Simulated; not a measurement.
# Nd2Ni2Al8, PBE: a self-consistent calculation at fixed positions

Program: an electronic-structure code (development build), plane waves with its own PAW datasets. The cell is a known structure type with other elements put in, then strained and with its atoms displaced. It was generated, and needn't be a real material.

## Input

Lengths are in Å, energies in eV and positions fractional. Keys for the starting density, mixing and convergence are left out.

```yaml
crystal:
  lattice:
    - [3.911502, 0.042415, -0.007419]
    - [1.875049, -7.955599, -0.103132]
    - [0.011976, -0.084352, -6.714682]
  atoms:
    - { symbol: Nd, position: [0.372295, 0.230994, 0.759136] }
    - { symbol: Nd, position: [0.616291, 0.764178, 0.237799] }
    - { symbol: Ni, position: [0.680886, 0.55351, 0.758549] }
    - { symbol: Ni, position: [0.300394, 0.451694, 0.257665] }
    - { symbol: Al, position: [0.192501, 0.603459, 0.938841] }
    - { symbol: Al, position: [0.817782, 0.385556, 0.451487] }
    - { symbol: Al, position: [0.81986, 0.368638, 0.057756] }
    - { symbol: Al, position: [0.182542, 0.617293, 0.556615] }
    - { symbol: Al, position: [0.59486, 0.834582, 0.767434] }
    - { symbol: Al, position: [0.423361, 0.172466, 0.245483] }
    - { symbol: Al, position: [0.9839, 0.002349, 0.990828] }
    - { symbol: Al, position: [0.003499, 0.999179, 0.499584] }
kpoints:
  mp_grid: { grid: [5, 3, 3], shift: [0.5, 0.0, 0.0] }
magnetization:
  spin_polarized: false
scf:
  occupations: { method: fermi_dirac }
  lower_state_search: "off"
hamiltonian:
  pseudopotentials: { kind: paw }
  xc: pbe
basis:
  ecutwfc: 420
```

## Result

- Free energy: -30644.3090 eV per cell, -2553.6924 eV per atom (its zero depends on the PAW datasets)
- Energy extrapolated to zero smearing: -30643.7188 eV per cell
- Valence electrons: 88
- k-points at the start of the run: 23
- Spin: not polarised

Electrons near each atom are the smooth valence density's integral over a sphere (radii in Å: Nd 1.40, Ni 1.38, Al 1.40). The spheres may overlap, only waves up to 11 Å⁻¹ are summed, and the values aren't ionic charges.

| Atom | Electrons |
|---|---|
| Nd 1 | 11.65 |
| Nd 2 | 11.60 |
| Ni 3 | 18.19 |
| Ni 4 | 18.15 |
| Al 5 | 2.50 |
| Al 6 | 2.38 |
| Al 7 | 2.39 |
| Al 8 | 2.39 |
| Al 9 | 2.21 |
| Al 10 | 2.22 |
| Al 11 | 2.03 |
| Al 12 | 1.95 |

Long-wave Fourier components of the smooth valence density, as its integral over the cell times exp(-iG·r), in electrons:

| h k l | d, Å | Re | Im |
|---|---|---|---|
| 0 1 0 | 7.974 | -30.2 | 0.21 |
| 0 0 1 | 6.713 | 1.93 | 0.29 |
| 0 1 1 | 5.200 | 6.27 | 1.09 |
| 0 1 -1 | 5.073 | -5.63 | 0.11 |
| 0 2 0 | 3.987 | 8.96 | -1.28 |
| 1 0 0 | 3.817 | -21.2 | -0.94 |
| 1 1 0 | 3.780 | -9.47 | -0.32 |
| 0 2 1 | 3.466 | 19.3 | -1.10 |
| 0 2 -1 | 3.391 | -21.2 | -0.57 |
| 0 0 2 | 3.357 | -41.0 | 2.85 |
| 1 0 -1 | 3.321 | 15.3 | 2.67 |
| 1 0 1 | 3.315 | -17.2 | 0.41 |
| 1 1 1 | 3.308 | 18.1 | -0.78 |
| 1 1 -1 | 3.280 | -19.6 | -2.20 |

This state isn't known to be the ground state.
